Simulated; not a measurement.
# Ag2Sc2O4, PBE: a self-consistent calculation at fixed positions

Program: an electronic-structure code (development build), plane waves with its own PAW datasets. The cell is strained, with displaced atoms. It was generated, and needn't be a real material.

## Input

Lengths are in Å, energies in eV and positions fractional. Keys for the starting density, mixing and convergence are left out.

```yaml
crystal:
  lattice:
    - [1.62193, 2.801934, 0.00351]
    - [-1.617151, 2.799175, 0.002442]
    - [0.00409, 0.013165, 12.404951]
  atoms:
    - { symbol: Ag, position: [0.33783, 0.355526, 0.254696] }
    - { symbol: Ag, position: [0.673466, 0.654276, 0.744614] }
    - { symbol: Sc, position: [0.019344, 0.000736, 0.996964] }
    - { symbol: Sc, position: [0.022762, 0.006966, 0.498919] }
    - { symbol: O, position: [0.373136, 0.309842, 0.087093] }
    - { symbol: O, position: [0.65483, 0.713296, 0.576011] }
    - { symbol: O, position: [0.354888, 0.325077, 0.419444] }
    - { symbol: O, position: [0.6742, 0.686809, 0.920546] }
kpoints:
  mp_grid: { grid: [6, 6, 2], shift: [0.5, 0.0, 0.5] }
magnetization:
  spin_polarized: false
scf:
  occupations: { method: fermi_dirac }
  lower_state_search: "off"
hamiltonian:
  pseudopotentials: { kind: paw }
  xc: pbe
basis:
  ecutwfc: 420
```

## Result

- Free energy: -21730.5386 eV per cell, -2716.3173 eV per atom (its zero depends on the PAW datasets)
- Energy extrapolated to zero smearing: -21730.5386 eV per cell
- Valence electrons: 84
- k-points at the start of the run: 36
- Spin: not polarised

Electrons near each atom are the smooth valence density's integral over a sphere (radii in Å: Ag 1.40, Sc 1.40, O 0.95). The spheres may overlap, only waves up to 11 Å⁻¹ are summed, and the values aren't ionic charges.

| Atom | Electrons |
|---|---|
| Ag 1 | 18.10 |
| Ag 2 | 18.00 |
| Sc 3 | 9.98 |
| Sc 4 | 10.12 |
| O 5 | 5.69 |
| O 6 | 5.74 |
| O 7 | 5.74 |
| O 8 | 5.72 |

Long-wave Fourier components of the smooth valence density, as the integral over the cell of the density times exp(-iG·r), in electrons:

| h k l | d, Å | Re | Im |
|---|---|---|---|
| 0 0 1 | 12.405 | -1.35 | -0.30 |
| 0 0 2 | 6.202 | -3.45 | 0.22 |
| 0 0 3 | 4.135 | 1.85 | 0.25 |
| 0 0 4 | 3.101 | 30.6 | 1.12 |
| 1 0 0 | 2.806 | -10.2 | -0.23 |
| 0 1 0 | 2.802 | -8.47 | 0.49 |
| 1 1 0 | 2.800 | -7.39 | 0.15 |
| 1 0 1 | 2.738 | -26.4 | 2.17 |
| 1 0 -1 | 2.736 | 27.5 | -0.93 |
| 0 1 1 | 2.733 | -26.3 | 1.05 |
| 1 1 1 | 2.733 | 28.7 | -1.95 |
| 0 1 -1 | 2.733 | 26.7 | -1.28 |
| 1 1 -1 | 2.731 | -27.5 | 2.42 |
| 1 0 2 | 2.558 | 17.9 | 0.00 |

This state isn't known to be the ground state.
